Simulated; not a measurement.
# Bi4Pb2CdS9, PBE: a self-consistent calculation at fixed positions

Program: an electronic-structure code (development build), plane waves with its own PAW datasets. The cell is strained, with displaced atoms. It was generated, and needn't be a real material.

## Input

Lengths are in Å, energies in eV and positions fractional. Keys for the starting density, mixing and convergence are left out.

```yaml
crystal:
  lattice:
    - [0.038199, 4.011811, 0.071587]
    - [6.529457, -1.94326, 0.011327]
    - [2.478531, -0.241673, -14.784621]
  atoms:
    - { symbol: Bi, position: [0.773566, 0.475734, 0.900687] }
    - { symbol: Bi, position: [0.243509, 0.507837, 0.133389] }
    - { symbol: Bi, position: [0.405639, 0.706794, 0.575678] }
    - { symbol: Bi, position: [0.666147, 0.285303, 0.431867] }
    - { symbol: Pb, position: [0.001564, 0.06706, 0.655562] }
    - { symbol: Pb, position: [0.025168, 0.876831, 0.304632] }
    - { symbol: Cd, position: [0.011233, 0.0305, 0.002657] }
    - { symbol: S, position: [0.643599, 0.278558, 0.044714] }
    - { symbol: S, position: [0.396496, 0.753215, 0.969217] }
    - { symbol: S, position: [0.068905, 0.211425, 0.845302] }
    - { symbol: S, position: [0.859558, 0.750259, 0.148539] }
    - { symbol: S, position: [0.029175, 0.009245, 0.499198] }
    - { symbol: S, position: [0.670894, 0.379573, 0.620235] }
    - { symbol: S, position: [0.369372, 0.590822, 0.388536] }
    - { symbol: S, position: [0.396398, 0.794005, 0.724355] }
    - { symbol: S, position: [0.555298, 0.161891, 0.272479] }
kpoints:
  mp_grid: { grid: [5, 3, 2], shift: [0.5, 0.5, 0.5] }
magnetization:
  spin_polarized: false
scf:
  occupations: { method: fermi_dirac }
  lower_state_search: "off"
hamiltonian:
  pseudopotentials: { kind: paw }
  xc: pbe
basis:
  ecutwfc: 420
```

## Result

- Free energy: -89775.1956 eV per cell, -5610.9497 eV per atom (its zero depends on the PAW datasets)
- Energy extrapolated to zero smearing: -89775.1891 eV per cell
- Valence electrons: 162
- k-points at the start of the run: 15
- Spin: not polarised

Electrons near each atom are the smooth valence density's integral over a sphere (radii in Å: Bi 1.40, Pb 1.40, Cd 1.40, S 1.32). The spheres may overlap, only waves up to 11 Å⁻¹ are summed, and the values aren't ionic charges.

| Atom | Electrons |
|---|---|
| Bi 1 | 12.77 |
| Bi 2 | 12.69 |
| Bi 3 | 12.78 |
| Bi 4 | 12.70 |
| Pb 5 | 12.08 |
| Pb 6 | 12.05 |
| Cd 7 | 18.73 |
| S 8 | 5.47 |
| S 9 | 5.25 |
| S 10 | 5.25 |
| S 11 | 5.43 |
| S 12 | 5.45 |
| S 13 | 5.25 |
| S 14 | 5.28 |
| S 15 | 5.36 |
| S 16 | 5.35 |

Long-wave Fourier components of the smooth valence density, as its integral over the cell times exp(-iG·r), in electrons:

| h k l | d, Å | Re | Im |
|---|---|---|---|
| 0 0 1 | 14.795 | 4.62 | -3.66 |
| 0 0 2 | 7.397 | 25.5 | -6.63 |
| 0 1 0 | 6.465 | 7.26 | -1.72 |
| 0 1 1 | 6.302 | -0.34 | -0.73 |
| 0 1 -1 | 5.606 | -6.78 | -5.62 |
| 0 1 2 | 5.303 | 12.4 | -11.0 |
| 0 0 3 | 4.932 | 21.9 | 9.63 |
| 0 1 -2 | 4.525 | -10.5 | -6.05 |
| 0 1 3 | 4.261 | 22.6 | 3.99 |
| 1 0 0 | 3.856 | 15.9 | 1.15 |
| 1 -1 0 | 3.803 | 13.2 | 1.36 |
| 1 -1 -1 | 3.757 | 20.2 | -1.08 |
| 1 0 1 | 3.744 | 14.9 | -0.51 |
| 1 0 -1 | 3.720 | 22.5 | 0.34 |

This state isn't known to be the ground state.
